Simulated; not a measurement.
# Cu2TmPd, PBE: a self-consistent calculation at fixed positions

Program: an electronic-structure code (development build), plane waves with its own PAW datasets. The cell is a known structure type with other elements put in, then strained and with its atoms displaced. It was generated, and needn't be a real material.

## Input

Lengths are in Å, energies in eV and positions fractional. Keys for the starting density, mixing and convergence are left out.

```yaml
crystal:
  lattice:
    - [-0.001534, 3.088239, 3.086944]
    - [3.083769, 0.002614, 3.082796]
    - [3.085516, 3.085839, 0.000866]
  atoms:
    - { symbol: Cu, position: [0.211926, 0.287725, 0.266713], spin: 1.0 }
    - { symbol: Cu, position: [0.773853, 0.729791, 0.785226], spin: 1.0 }
    - { symbol: Tm, position: [0.524672, 0.531101, 0.470268], spin: 2.0 }
    - { symbol: Pd, position: [0.049071, 0.011996, 0.936521], spin: 1.0 }
kpoints:
  mp_grid: { grid: [5, 5, 5], shift: [0.5, 0.0, 0.0] }
magnetization:
  spin_polarized: true
scf:
  occupations: { method: gaussian, width: 0.014 }
hamiltonian:
  pseudopotentials: { kind: paw }
  xc: pbe
basis:
  ecutwfc: 420
```

## Result

- Free energy: -33134.8040 eV per cell, -8283.7010 eV per atom (its zero depends on the PAW datasets)
- Energy extrapolated to zero smearing: -33134.8035 eV per cell
- Valence electrons: 79
- k-points at the start of the run: 63
- Spin: collinear
- Total spin moment of the cell: about 1.4 μB

Electrons near each atom are the smooth valence density's integral over a sphere (radii in Å: Cu 1.40, Tm 1.40, Pd 1.40). The spheres may overlap, only waves up to 11 Å⁻¹ are summed, and the values aren't ionic charges. The spin moments are the program's own, from other spheres that don't overlap.

| Atom | Electrons | Spin moment, μB |
|---|---|---|
| Cu 1 | 18.90 | 0.00 |
| Cu 2 | 18.87 | 0.00 |
| Tm 3 | 21.21 | 1.45 |
| Pd 4 | 17.57 | -0.01 |

Long-wave Fourier components of the smooth valence density, as its integral over the cell times exp(-iG·r), in electrons:

| h k l | d, Å | Re | Im |
|---|---|---|---|
| 1 0 0 | 3.566 | 1.54 | -1.07 |
| 1 1 1 | 3.563 | -6.05 | 3.40 |
| 0 0 1 | 3.562 | -3.03 | 1.62 |
| 0 1 0 | 3.559 | -9.47 | 2.67 |
| 1 0 1 | 3.086 | -0.52 | 4.97 |
| 0 1 1 | 3.085 | -1.30 | 10.0 |
| 1 1 0 | 3.084 | -3.44 | -9.67 |
| 2 1 1 | 2.183 | 43.1 | -9.33 |
| 1 0 -1 | 2.183 | 41.6 | -4.63 |
| 1 1 2 | 2.182 | 42.8 | -4.30 |
| 1 -1 0 | 2.182 | 43.0 | 0.83 |
| 1 2 1 | 2.180 | 43.5 | -10.4 |
| 0 1 -1 | 2.180 | 42.4 | -5.92 |
| 2 0 1 | 1.862 | -13.5 | 0.57 |

This state isn't known to be the ground state. An open f shell has many self-consistent states, and a run often ends in a higher one.
